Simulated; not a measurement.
# SmHo2Sn2, r2SCAN +U: a self-consistent calculation at fixed positions

Program: an electronic-structure code (development build), plane waves with its own PAW datasets. The cell is a known structure type with other elements put in, then strained and with its atoms displaced. It was generated, and needn't be a real material.

## Input

Lengths are in Å, energies in eV and positions fractional. Keys for the starting density, mixing and convergence are left out.

```yaml
crystal:
  lattice:
    - [-0.014464, 4.753904, -0.037771]
    - [4.801334, -0.014464, 0.09989]
    - [2.278667, 2.413116, -5.41595]
  atoms:
    - { symbol: Sm, position: [0.988661, 0.999298, 0.010984], spin: 5.0 }
    - { symbol: Ho, position: [0.754264, 0.257232, 0.507788], spin: 4.0 }
    - { symbol: Ho, position: [0.251637, 0.753543, 0.50054], spin: 4.0 }
    - { symbol: Sn, position: [0.391486, 0.36545, 0.242129], spin: 0.0 }
    - { symbol: Sn, position: [0.623407, 0.629121, 0.752762], spin: 0.0 }
kpoints:
  mp_grid: { grid: [4, 4, 4], shift: [0.0, 0.5, 0.0] }
magnetization:
  spin_polarized: true
scf:
  occupations: { method: fermi_dirac }
hamiltonian:
  pseudopotentials: { kind: paw }
  xc: r2scan
  hubbard:
    projectors: all-electron-ortho-atomic
    sites:
      - { species: Ho, l: f, u_eff: 6.76 }
      - { species: Sm, l: f, u_eff: 3.87 }
basis:
  ecutwfc: 500
```

## Result

- Free energy: -42998.7054 eV per cell, -8599.7411 eV per atom (its zero depends on the PAW datasets)
- Energy extrapolated to zero smearing: -42998.6491 eV per cell
- Valence electrons: 86
- k-points at the start of the run: 32
- Spin: collinear
- Total spin moment of the cell: about 15.4 μB

Electrons near each atom are the smooth valence density's integral over a sphere (radii in Å: Sm 1.40, Ho 1.40, Sn 1.40). The spheres may overlap, only waves up to 11 Å⁻¹ are summed, and the values aren't ionic charges. The spin moments are the program's own, from other spheres that don't overlap.

| Atom | Electrons | Spin moment, μB |
|---|---|---|
| Sm 1 | 13.81 | 6.01 |
| Ho 2 | 19.11 | 4.19 |
| Ho 3 | 19.11 | 4.20 |
| Sn 4 | 12.75 | -0.03 |
| Sn 5 | 12.79 | -0.03 |

Long-wave Fourier components of the smooth valence density, as its integral over the cell times exp(-iG·r), in electrons:

| h k l | d, Å | Re | Im |
|---|---|---|---|
| 0 0 1 | 5.443 | -22.2 | 0.06 |
| 0 1 0 | 4.460 | -3.18 | -0.19 |
| 1 0 1 | 4.381 | -4.08 | 0.53 |
| 1 0 0 | 4.331 | -3.98 | 1.56 |
| 0 1 1 | 4.324 | -3.41 | -1.35 |
| 1 -1 0 | 3.386 | -1.15 | -0.94 |
| 1 1 1 | 3.368 | -0.92 | 2.08 |
| 0 1 -1 | 2.954 | 20.0 | 0.67 |
| 1 -1 1 | 2.929 | 33.9 | -0.24 |
| 1 0 2 | 2.906 | 21.2 | -0.84 |
| 1 1 0 | 2.887 | 34.7 | -0.74 |
| 1 0 -1 | 2.863 | 18.8 | 0.54 |
| 1 1 2 | 2.841 | 34.7 | -3.20 |
| 0 1 2 | 2.838 | 16.6 | -0.48 |

This state isn't known to be the ground state. An open f shell has many self-consistent states, and a run often ends in a higher one.
